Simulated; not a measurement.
# CoBr2, r2SCAN: a self-consistent calculation at fixed positions

Program: an electronic-structure code (development build), plane waves with its own PAW datasets. The cell matches entry 9009099 of the Crystallography Open Database, at 1.040 times its volume per atom.

## Input

Lengths are in Å, energies in eV and positions fractional. Keys for the starting density, mixing and convergence are left out.

```yaml
crystal:
  lattice:
    - [3.72878521, 0.0, 0.0]
    - [-1.8643926, 3.22921918, 0.0]
    - [0.0, 0.0, 6.20113192]
  atoms:
    - { symbol: Co, position: [0.0, 0.0, 0.0] }
    - { symbol: Br, position: [0.33333, 0.66667, 0.25] }
    - { symbol: Br, position: [0.66667, 0.33333, 0.75] }
kpoints:
  mp_grid: { grid: [6, 6, 3], shift: [0.0, 0.0, 0.0] }
magnetization:
  spin_polarized: false
scf:
  occupations: { method: methfessel_paxton, width: 0.0602 }
  lower_state_search: "off"
hamiltonian:
  pseudopotentials: { kind: paw }
  xc: r2scan
basis:
  ecutwfc: 500
```

## Result

- Free energy: -10717.4943 eV per cell, -3572.4981 eV per atom (its zero depends on the PAW datasets)
- Energy extrapolated to zero smearing: -10717.4937 eV per cell
- Valence electrons: 31
- k-points at the start of the run: 17
- Spin: not polarised

Electrons near each atom are the smooth valence density's integral over a sphere (radii in Å: Co 1.39, Br 1.40). The spheres may overlap, only waves up to 11 Å⁻¹ are summed, and the values aren't ionic charges.

| Atom | Electrons |
|---|---|
| Co 1 | 16.07 |
| Br 2 | 6.04 |
| Br 3 | 6.04 |

Long-wave Fourier components of the smooth valence density, as its integral over the cell times exp(-iG·r), in electrons:

| h k l | d, Å | Re | Im |
|---|---|---|---|
| 0 0 1 | 6.201 | 15.6 | 0.00 |
| 0 1 0 | 3.229 | 9.74 | 0.00 |
| 1 0 0 | 3.229 | 9.74 | 0.00 |
| 1 -1 0 | 3.229 | 9.74 | 0.00 |
| 0 0 2 | 3.101 | 6.72 | 0.00 |
| 0 1 1 | 2.864 | 16.7 | 0.00 |
| 0 1 -1 | 2.864 | 7.74 | 0.00 |
| 1 0 1 | 2.864 | 7.74 | 0.00 |
| 1 0 -1 | 2.864 | 16.7 | 0.00 |
| 1 -1 1 | 2.864 | 16.7 | 0.00 |
| 1 -1 -1 | 2.864 | 7.74 | 0.00 |
| 0 1 2 | 2.236 | 11.8 | 0.00 |
| 0 1 -2 | 2.236 | 11.7 | 0.00 |
| 1 0 2 | 2.236 | 11.7 | 0.00 |

This state isn't known to be the ground state.
